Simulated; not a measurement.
# Te6Nb3, r2SCAN: a self-consistent calculation at fixed positions

Program: an electronic-structure code (development build), plane waves with its own PAW datasets. The cell is strained, with displaced atoms. It was generated, and needn't be a real material.

## Input

Lengths are in Å, energies in eV and positions fractional. Keys for the starting density, mixing and convergence are left out.

```yaml
crystal:
  lattice:
    - [-0.002945, 3.633861, 0.01423]
    - [3.149984, -1.793359, 6.688488]
    - [6.57221, -0.031411, -6.658437]
  atoms:
    - { symbol: Te, position: [0.276875, 0.573707, 0.374529] }
    - { symbol: Te, position: [0.702314, 0.401229, 0.627229] }
    - { symbol: Te, position: [0.004562, 0.995282, 0.694293] }
    - { symbol: Te, position: [0.025174, 0.002185, 0.306875] }
    - { symbol: Te, position: [0.640396, 0.294995, 0.001307] }
    - { symbol: Te, position: [0.32702, 0.712777, 0.995357] }
    - { symbol: Nb, position: [0.613175, 0.264589, 0.286416] }
    - { symbol: Nb, position: [0.374047, 0.725212, 0.716943] }
    - { symbol: Nb, position: [0.96934, 0.00727, 0.011485] }
kpoints:
  mp_grid: { grid: [5, 3, 2], shift: [0.0, 0.0, 0.0] }
magnetization:
  spin_polarized: false
scf:
  occupations: { method: methfessel_paxton, width: 0.2986 }
  lower_state_search: "off"
hamiltonian:
  pseudopotentials: { kind: paw }
  xc: r2scan
basis:
  ecutwfc: 500
```

## Result

- Free energy: -55664.3129 eV per cell, -6184.9237 eV per atom (its zero depends on the PAW datasets)
- Energy extrapolated to zero smearing: -55664.3188 eV per cell
- Valence electrons: 135
- k-points at the start of the run: 16
- Spin: not polarised

Electrons near each atom are the smooth valence density's integral over a sphere (radii in Å: Te 1.40, Nb 1.40). The spheres may overlap, only waves up to 11 Å⁻¹ are summed, and the values aren't ionic charges.

| Atom | Electrons |
|---|---|
| Te 1 | 14.15 |
| Te 2 | 14.11 |
| Te 3 | 14.18 |
| Te 4 | 14.26 |
| Te 5 | 14.20 |
| Te 6 | 14.26 |
| Nb 7 | 11.35 |
| Nb 8 | 11.27 |
| Nb 9 | 11.34 |

Long-wave Fourier components of the smooth valence density, as its integral over the cell times exp(-iG·r), in electrons:

| h k l | d, Å | Re | Im |
|---|---|---|---|
| 0 0 1 | 8.781 | 5.29 | -0.36 |
| 0 1 0 | 6.944 | 5.37 | -2.13 |
| 0 1 -1 | 6.683 | 24.1 | 1.92 |
| 0 1 1 | 4.713 | -0.43 | 0.28 |
| 0 1 -2 | 4.473 | -7.74 | 1.76 |
| 0 0 2 | 4.390 | -2.31 | -0.33 |
| 0 2 -1 | 3.694 | -11.6 | 1.87 |
| 1 0 0 | 3.519 | 0.69 | -2.42 |
| 1 -1 0 | 3.512 | -0.89 | -2.02 |
| 0 2 0 | 3.472 | 5.14 | 1.09 |
| 1 0 -1 | 3.376 | -0.29 | 2.31 |
| 1 -1 1 | 3.358 | -5.94 | -0.14 |
| 0 2 -2 | 3.342 | -30.1 | -0.49 |
| 0 1 2 | 3.240 | -15.8 | -1.96 |

This state isn't known to be the ground state.
